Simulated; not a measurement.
# Ni2F4, r2SCAN: a self-consistent calculation at fixed positions

Program: an electronic-structure code (development build), plane waves with its own PAW datasets. The cell is a known structure type with other elements put in, then strained and with its atoms displaced. It was generated, and needn't be a real material.

## Input

Lengths are in Å, energies in eV and positions fractional. Keys for the starting density, mixing and convergence are left out.

```yaml
crystal:
  lattice:
    - [4.456011, -0.045076, -0.118451]
    - [-0.045076, 4.773409, -0.014684]
    - [-0.081658, -0.010123, 3.153227]
  atoms:
    - { symbol: Ni, position: [0.988451, 0.039331, 0.987713] }
    - { symbol: Ni, position: [0.49757, 0.516322, 0.489537] }
    - { symbol: F, position: [0.311198, 0.317159, 0.025719] }
    - { symbol: F, position: [0.207653, 0.778239, 0.462304] }
    - { symbol: F, position: [0.68313, 0.666612, 0.977447] }
    - { symbol: F, position: [0.810386, 0.177059, 0.521852] }
kpoints:
  mp_grid: { grid: [4, 4, 6], shift: [0.5, 0.5, 0.0] }
magnetization:
  spin_polarized: false
scf:
  occupations: { method: methfessel_paxton, width: 0.131 }
  lower_state_search: "off"
hamiltonian:
  pseudopotentials: { kind: paw }
  xc: r2scan
basis:
  ecutwfc: 500
```

## Result

- Free energy: -14927.4638 eV per cell, -2487.9106 eV per atom (its zero depends on the PAW datasets)
- Energy extrapolated to zero smearing: -14927.4647 eV per cell
- Valence electrons: 64
- k-points at the start of the run: 48
- Spin: not polarised

Electrons near each atom are the smooth valence density's integral over a sphere (radii in Å: Ni 1.38, F 0.96). The spheres may overlap, only waves up to 11 Å⁻¹ are summed, and the values aren't ionic charges.

| Atom | Electrons |
|---|---|
| Ni 1 | 17.81 |
| Ni 2 | 18.19 |
| F 3 | 6.76 |
| F 4 | 6.73 |
| F 5 | 6.75 |
| F 6 | 6.78 |

Long-wave Fourier components of the smooth valence density, as its integral over the cell times exp(-iG·r), in electrons:

| h k l | d, Å | Re | Im |
|---|---|---|---|
| 0 1 0 | 4.773 | -2.23 | -1.93 |
| 1 0 0 | 4.451 | -0.95 | 0.53 |
| 1 -1 0 | 3.288 | 29.5 | 7.46 |
| 1 1 0 | 3.223 | 31.5 | -3.19 |
| 0 0 1 | 3.150 | 0.11 | -0.49 |
| 0 1 -1 | 2.638 | 16.4 | -6.82 |
| 1 0 -1 | 2.637 | 21.4 | -0.62 |
| 0 1 1 | 2.620 | 17.9 | -3.10 |
| 1 0 1 | 2.510 | 14.6 | 2.85 |
| 0 2 0 | 2.386 | 9.47 | -10.8 |
| 1 -1 -1 | 2.314 | 16.6 | -0.03 |
| 1 1 -1 | 2.303 | -16.0 | -2.02 |
| 1 -1 1 | 2.237 | 14.2 | 1.09 |
| 2 0 0 | 2.225 | 9.60 | 2.61 |

This state isn't known to be the ground state.
